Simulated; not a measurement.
# O4N4Sm4, PBE: a self-consistent calculation at fixed positions

Program: an electronic-structure code (development build), plane waves with its own PAW datasets. The cell is a known structure type with other elements put in, then strained and with its atoms displaced. It was generated, and needn't be a real material.

## Input

Lengths are in Å, energies in eV and positions fractional. Keys for the starting density, mixing and convergence are left out.

```yaml
crystal:
  lattice:
    - [5.516946, 0.028913, -0.019263]
    - [0.02928, 5.746887, 0.022578]
    - [-1.043584, 0.01756, 5.591279]
  atoms:
    - { symbol: O, position: [0.040416, 0.342939, 0.343205] }
    - { symbol: O, position: [0.933657, 0.832688, 0.172024] }
    - { symbol: O, position: [0.91424, 0.680617, 0.650396] }
    - { symbol: O, position: [0.059792, 0.182437, 0.864362] }
    - { symbol: "N", position: [0.459662, 0.75144, 0.479199] }
    - { symbol: "N", position: [0.570163, 0.246298, 0.018652] }
    - { symbol: "N", position: [0.574666, 0.252558, 0.514218] }
    - { symbol: "N", position: [0.421113, 0.760297, 0.958808] }
    - { symbol: Sm, position: [0.276071, 0.013183, 0.230086] }
    - { symbol: Sm, position: [0.712303, 0.52551, 0.325383] }
    - { symbol: Sm, position: [0.67766, 0.916645, 0.771759] }
    - { symbol: Sm, position: [0.306175, 0.421402, 0.715776] }
kpoints:
  mp_grid: { grid: [4, 3, 3], shift: [0.0, 0.0, 0.5] }
magnetization:
  spin_polarized: false
scf:
  occupations: { method: fermi_dirac }
  lower_state_search: "off"
hamiltonian:
  pseudopotentials: { kind: paw }
  xc: pbe
basis:
  ecutwfc: 420
```

## Result

- Free energy: -36772.5405 eV per cell, -3064.3784 eV per atom (its zero depends on the PAW datasets)
- Energy extrapolated to zero smearing: -36771.5306 eV per cell
- Valence electrons: 108
- k-points at the start of the run: 19
- Spin: not polarised

Electrons near each atom are the smooth valence density's integral over a sphere (radii in Å: O 0.95, N 1.02, Sm 1.40). The spheres may overlap, only waves up to 11 Å⁻¹ are summed, and the values aren't ionic charges.

| Atom | Electrons |
|---|---|
| O 1 | 5.57 |
| O 2 | 5.53 |
| O 3 | 5.60 |
| O 4 | 5.49 |
| N 5 | 4.85 |
| N 6 | 4.56 |
| N 7 | 4.74 |
| N 8 | 4.66 |
| Sm 9 | 13.89 |
| Sm 10 | 14.15 |
| Sm 11 | 14.13 |
| Sm 12 | 13.87 |

Long-wave Fourier components of the smooth valence density, as its integral over the cell times exp(-iG·r), in electrons:

| h k l | d, Å | Re | Im |
|---|---|---|---|
| 0 1 0 | 5.747 | -0.07 | 1.50 |
| 0 0 1 | 5.588 | -5.42 | 0.68 |
| 1 0 0 | 5.420 | -11.1 | 1.72 |
| 1 0 -1 | 4.314 | 2.20 | 1.10 |
| 0 1 1 | 4.022 | 15.2 | -1.73 |
| 0 1 -1 | 3.990 | 15.6 | 0.70 |
| 1 1 0 | 3.966 | -13.3 | -5.43 |
| 1 -1 0 | 3.920 | 11.8 | -2.35 |
| 1 0 1 | 3.571 | 1.07 | -9.91 |
| 1 1 -1 | 3.455 | 32.9 | 9.54 |
| 1 -1 -1 | 3.445 | 31.7 | -2.31 |
| 1 1 1 | 3.051 | -22.8 | -5.69 |
| 1 -1 1 | 3.016 | -27.2 | 8.31 |
| 0 2 0 | 2.873 | 1.82 | 11.8 |

This state isn't known to be the ground state.
